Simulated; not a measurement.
# Si2Se2Hf2, r2SCAN: a self-consistent calculation at fixed positions

Program: an electronic-structure code (development build), plane waves with its own PAW datasets. The cell is a known structure type with other elements put in, at an estimated volume. It was generated, and needn't be a real material.

## Input

Lengths are in Å, energies in eV and positions fractional. Keys for the starting density, mixing and convergence are left out.

```yaml
crystal:
  lattice:
    - [3.606601, 0.0, 0.0]
    - [0.0, 3.606601, 0.0]
    - [0.0, 0.0, 8.19682]
  atoms:
    - { symbol: Si, position: [0.0, 0.0, 0.0] }
    - { symbol: Si, position: [0.5, 0.5, 0.0] }
    - { symbol: Se, position: [0.0, 0.5, 0.615] }
    - { symbol: Se, position: [0.5, 0.0, 0.385] }
    - { symbol: Hf, position: [0.0, 0.5, 0.269] }
    - { symbol: Hf, position: [0.5, 0.0, 0.731] }
kpoints:
  mp_grid: { grid: [5, 5, 3], shift: [0.5, 0.5, 0.0] }
magnetization:
  spin_polarized: false
scf:
  occupations: { method: fermi_dirac }
  lower_state_search: "off"
hamiltonian:
  pseudopotentials: { kind: paw }
  xc: r2scan
basis:
  ecutwfc: 500
```

## Result

- Free energy: -43706.8528 eV per cell, -7284.4755 eV per atom (its zero depends on the PAW datasets)
- Energy extrapolated to zero smearing: -43706.8273 eV per cell
- Valence electrons: 92
- k-points at the start of the run: 12
- Spin: not polarised

Electrons near each atom are the smooth valence density's integral over a sphere (radii in Å: Si 1.40, Se 1.40, Hf 1.40). The spheres may overlap, only waves up to 11 Å⁻¹ are summed, and the values aren't ionic charges.

| Atom | Electrons |
|---|---|
| Si 1 | 3.52 |
| Si 2 | 3.52 |
| Se 3 | 15.36 |
| Se 4 | 15.36 |
| Hf 5 | 24.00 |
| Hf 6 | 24.00 |

Long-wave Fourier components of the smooth valence density, as its integral over the cell times exp(-iG·r), in electrons:

| h k l | d, Å | Re | Im |
|---|---|---|---|
| 0 0 1 | 8.197 | -21.6 | 0.00 |
| 0 0 2 | 4.098 | -32.6 | 0.00 |
| 0 1 1 | 3.301 | 0.00 | 21.3 |
| 0 1 -1 | 3.301 | 0.00 | -21.3 |
| 1 0 1 | 3.301 | 0.00 | -21.3 |
| 1 0 -1 | 3.301 | 0.00 | 21.3 |
| 0 0 3 | 2.732 | 24.3 | 0.00 |
| 0 1 2 | 2.708 | 0.00 | 12.6 |
| 0 1 -2 | 2.708 | 0.00 | -12.6 |
| 1 0 2 | 2.708 | 0.00 | -12.6 |
| 1 0 -2 | 2.708 | 0.00 | 12.6 |
| 1 1 0 | 2.550 | -49.1 | 0.00 |
| 1 -1 0 | 2.550 | -49.1 | 0.00 |
| 1 1 1 | 2.435 | 18.5 | 0.00 |

This state isn't known to be the ground state.
